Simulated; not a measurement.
# Cd2In4S8, a composed functional: a self-consistent calculation at fixed positions

Program: an electronic-structure code (development build), plane waves with its own PAW datasets. The cell is strained, with displaced atoms. It was generated, and needn't be a real material.

## Input

Lengths are in Å, energies in eV and positions fractional. Keys for the starting density, mixing and convergence are left out.

```yaml
crystal:
  lattice:
    - [0.064165, 5.442285, 5.404526]
    - [5.408552, 0.057783, 5.410907]
    - [5.383478, 5.423592, 0.082858]
  atoms:
    - { symbol: Cd, position: [0.990246, 0.98537, 0.016282] }
    - { symbol: Cd, position: [0.232947, 0.253177, 0.263076] }
    - { symbol: In, position: [0.628969, 0.641133, 0.627581] }
    - { symbol: In, position: [0.10584, 0.63675, 0.643918] }
    - { symbol: In, position: [0.606954, 0.629976, 0.153544] }
    - { symbol: In, position: [0.625166, 0.112534, 0.625278] }
    - { symbol: S, position: [0.381797, 0.375442, 0.375284] }
    - { symbol: S, position: [0.396566, 0.880131, 0.850221] }
    - { symbol: S, position: [0.391723, 0.360777, 0.850392] }
    - { symbol: S, position: [0.876776, 0.38525, 0.874343] }
    - { symbol: S, position: [0.843243, 0.398807, 0.387152] }
    - { symbol: S, position: [0.895629, 0.858456, 0.842988] }
    - { symbol: S, position: [0.391281, 0.824414, 0.39427] }
    - { symbol: S, position: [0.869355, 0.839671, 0.416274] }
kpoints:
  mp_grid: { grid: [3, 3, 3], shift: [0.0, 0.0, 0.5] }
magnetization:
  spin_polarized: false
scf:
  occupations: { method: fermi_dirac, width: 0.1098 }
hamiltonian:
  pseudopotentials: { kind: paw }
  xc:
    exchange: { pbe: { weight: 1.0, kappa: 0.994, mu: 0.2774 } }
    correlation: { pbe: 1.0 }
basis:
  ecutwfc: 420
```

## Result

- Free energy: -46530.9634 eV per cell, -3323.6402 eV per atom (its zero depends on the PAW datasets)
- Energy extrapolated to zero smearing: -46530.9633 eV per cell
- Valence electrons: 140
- k-points at the start of the run: 14
- Spin: not polarised

Electrons near each atom are the smooth valence density's integral over a sphere (radii in Å: Cd 1.40, In 1.40, S 1.32). The spheres may overlap, only waves up to 11 Å⁻¹ are summed, and the values aren't ionic charges.

| Atom | Electrons |
|---|---|
| Cd 1 | 18.79 |
| Cd 2 | 18.81 |
| In 3 | 11.54 |
| In 4 | 11.61 |
| In 5 | 11.47 |
| In 6 | 11.45 |
| S 7 | 5.40 |
| S 8 | 5.45 |
| S 9 | 5.37 |
| S 10 | 5.38 |
| S 11 | 5.45 |
| S 12 | 5.52 |
| S 13 | 5.50 |
| S 14 | 5.54 |

Long-wave Fourier components of the smooth valence density, as the integral over the cell of the density times exp(-iG·r), in electrons:

| h k l | d, Å | Re | Im |
|---|---|---|---|
| 1 1 1 | 6.289 | 0.74 | 0.81 |
| 0 1 0 | 6.200 | 1.10 | 3.81 |
| 1 0 0 | 6.189 | 2.60 | 0.86 |
| 0 0 1 | 6.161 | -3.10 | -0.78 |
| 1 0 1 | 5.404 | 1.01 | -1.10 |
| 1 1 0 | 5.365 | -2.61 | 1.24 |
| 0 1 1 | 5.363 | -1.11 | 1.45 |
| 2 1 1 | 3.834 | 30.6 | 5.32 |
| 1 2 1 | 3.825 | 30.9 | -0.70 |
| 1 1 2 | 3.820 | 31.3 | -0.64 |
| 1 -1 0 | 3.793 | 30.8 | 0.46 |
| 0 1 -1 | 3.781 | 30.9 | -2.57 |
| 1 0 -1 | 3.762 | 31.0 | -0.79 |
| 2 1 2 | 3.278 | 22.7 | -27.6 |

This state isn't known to be the ground state.
